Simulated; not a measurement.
# Nd4Se8, a composed functional: a self-consistent calculation at fixed positions

Program: an electronic-structure code (development build), plane waves with its own PAW datasets. The cell is a known structure type with other elements put in, at an estimated volume. It was generated, and needn't be a real material.

## Input

Lengths are in Å, energies in eV and positions fractional. Keys for the starting density, mixing and convergence are left out.

```yaml
crystal:
  lattice:
    - [9.062972, 0.0, 0.0]
    - [0.0, 7.638896, 0.0]
    - [0.0, 0.0, 4.487838]
  atoms:
    - { symbol: Nd, position: [0.125, 0.25, 0.25] }
    - { symbol: Nd, position: [0.875, 0.75, 0.75] }
    - { symbol: Nd, position: [0.625, 0.25, 0.75] }
    - { symbol: Nd, position: [0.375, 0.75, 0.25] }
    - { symbol: Se, position: [0.068, 0.85, 0.25] }
    - { symbol: Se, position: [0.932, 0.15, 0.75] }
    - { symbol: Se, position: [0.568, 0.65, 0.75] }
    - { symbol: Se, position: [0.432, 0.35, 0.25] }
    - { symbol: Se, position: [0.82, 0.465, 0.25] }
    - { symbol: Se, position: [0.18, 0.535, 0.75] }
    - { symbol: Se, position: [0.32, 0.035, 0.75] }
    - { symbol: Se, position: [0.68, 0.965, 0.25] }
kpoints:
  mp_grid: { grid: [2, 3, 4], shift: [0.5, 0.5, 0.5] }
magnetization:
  spin_polarized: false
scf:
  occupations: { method: fermi_dirac }
  lower_state_search: standard
hamiltonian:
  pseudopotentials: { kind: paw }
  xc: { exchange: r2scan, correlation: pbe }
basis:
  ecutwfc: 500
```

## Result

- Free energy: -73207.3551 eV per cell, -6100.6129 eV per atom (its zero depends on the PAW datasets)
- Energy extrapolated to zero smearing: -73206.7333 eV per cell
- Valence electrons: 184
- k-points at the start of the run: 4
- Spin: not polarised

Electrons near each atom are the smooth valence density's integral over a sphere (radii in Å: Nd 1.40, Se 1.40). The spheres may overlap, only waves up to 11 Å⁻¹ are summed, and the values aren't ionic charges.

| Atom | Electrons |
|---|---|
| Nd 1 | 11.39 |
| Nd 2 | 11.39 |
| Nd 3 | 11.39 |
| Nd 4 | 11.39 |
| Se 5 | 15.05 |
| Se 6 | 15.05 |
| Se 7 | 15.05 |
| Se 8 | 15.05 |
| Se 9 | 14.95 |
| Se 10 | 14.95 |
| Se 11 | 14.95 |
| Se 12 | 14.95 |

Long-wave Fourier components of the smooth valence density, as its integral over the cell times exp(-iG·r), in electrons:

| h k l | d, Å | Re | Im |
|---|---|---|---|
| 1 1 0 | 5.841 | 6.82 | 0.00 |
| 1 -1 0 | 5.841 | 6.82 | 0.00 |
| 2 0 0 | 4.532 | 1.07 | 0.00 |
| 1 0 1 | 4.022 | 0.54 | 0.00 |
| 1 0 -1 | 4.022 | -0.54 | 0.00 |
| 2 1 0 | 3.897 | 5.35 | 0.00 |
| 2 -1 0 | 3.897 | -5.35 | 0.00 |
| 0 2 0 | 3.819 | -3.57 | 0.00 |
| 1 1 1 | 3.559 | 9.01 | 0.00 |
| 1 1 -1 | 3.559 | -9.01 | 0.00 |
| 1 -1 1 | 3.559 | -9.01 | 0.00 |
| 1 -1 -1 | 3.559 | 9.01 | 0.00 |
| 1 2 0 | 3.520 | 0.46 | 0.00 |
| 1 -2 0 | 3.520 | -0.46 | 0.00 |

This state isn't known to be the ground state.
